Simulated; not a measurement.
# OH, PBE: a self-consistent calculation at fixed positions

Program: an electronic-structure code (development build), plane waves with its own PAW datasets. The system is an isolated atom, molecule or cluster in a periodic box.

## Input

Lengths are in Å, energies in eV and positions fractional. Keys for the starting density, mixing and convergence are left out.

```yaml
crystal:
  lattice:
    - [6.843237, 0.0, 0.0]
    - [0.0, 6.462092, 0.0]
    - [0.0, 0.0, 6.945953]
  atoms:
    - { symbol: O, position: [0.210694, 0.076404, 0.306862] }
    - { symbol: H, position: [0.259948, 0.173737, 0.385139] }
kpoints:
  mp_grid: { grid: [1, 1, 1], shift: [0.0, 0.0, 0.0] }
magnetization:
  spin_polarized: false
scf:
  occupations: { method: fermi_dirac }
  lower_state_search: "off"
hamiltonian:
  pseudopotentials: { kind: paw }
  xc: pbe
basis:
  ecutwfc: 420
```

## Result

- Free energy: -579.5711 eV per cell, -289.7856 eV per atom (its zero depends on the PAW datasets)
- Energy extrapolated to zero smearing: -579.4587 eV per cell
- Valence electrons: 7
- k-points at the start of the run: 1
- Spin: not polarised

Electrons near each atom are the smooth valence density's integral over a sphere (radii in Å: O 0.95, H 0.66). The spheres may overlap, only waves up to 11 Å⁻¹ are summed, and the values aren't ionic charges.

| Atom | Electrons |
|---|---|
| O 1 | 5.56 |
| H 2 | 1.25 |

Long-wave Fourier components of the smooth valence density, as its integral over the cell times exp(-iG·r), in electrons:

| h k l | d, Å | Re | Im |
|---|---|---|---|
| 0 0 1 | 6.946 | -2.52 | -5.93 |
| 1 0 0 | 6.843 | 1.40 | -6.31 |
| 0 1 0 | 6.462 | 5.46 | -3.22 |
| 1 0 1 | 4.875 | -5.81 | 1.05 |
| 1 0 -1 | 4.875 | 4.91 | 3.51 |
| 0 1 1 | 4.731 | -4.58 | -3.44 |
| 0 1 -1 | 4.731 | 0.80 | 5.94 |
| 1 1 0 | 4.698 | -1.77 | -5.52 |
| 1 -1 0 | 4.698 | 4.08 | -4.34 |
| 1 1 1 | 3.892 | -3.99 | 3.32 |
| 1 1 -1 | 3.892 | 5.53 | 0.47 |
| 1 -1 1 | 3.892 | -5.24 | -1.92 |
| 1 -1 -1 | 3.892 | 2.21 | 4.99 |
| 0 0 2 | 3.473 | -3.56 | 3.65 |

This state isn't known to be the ground state.
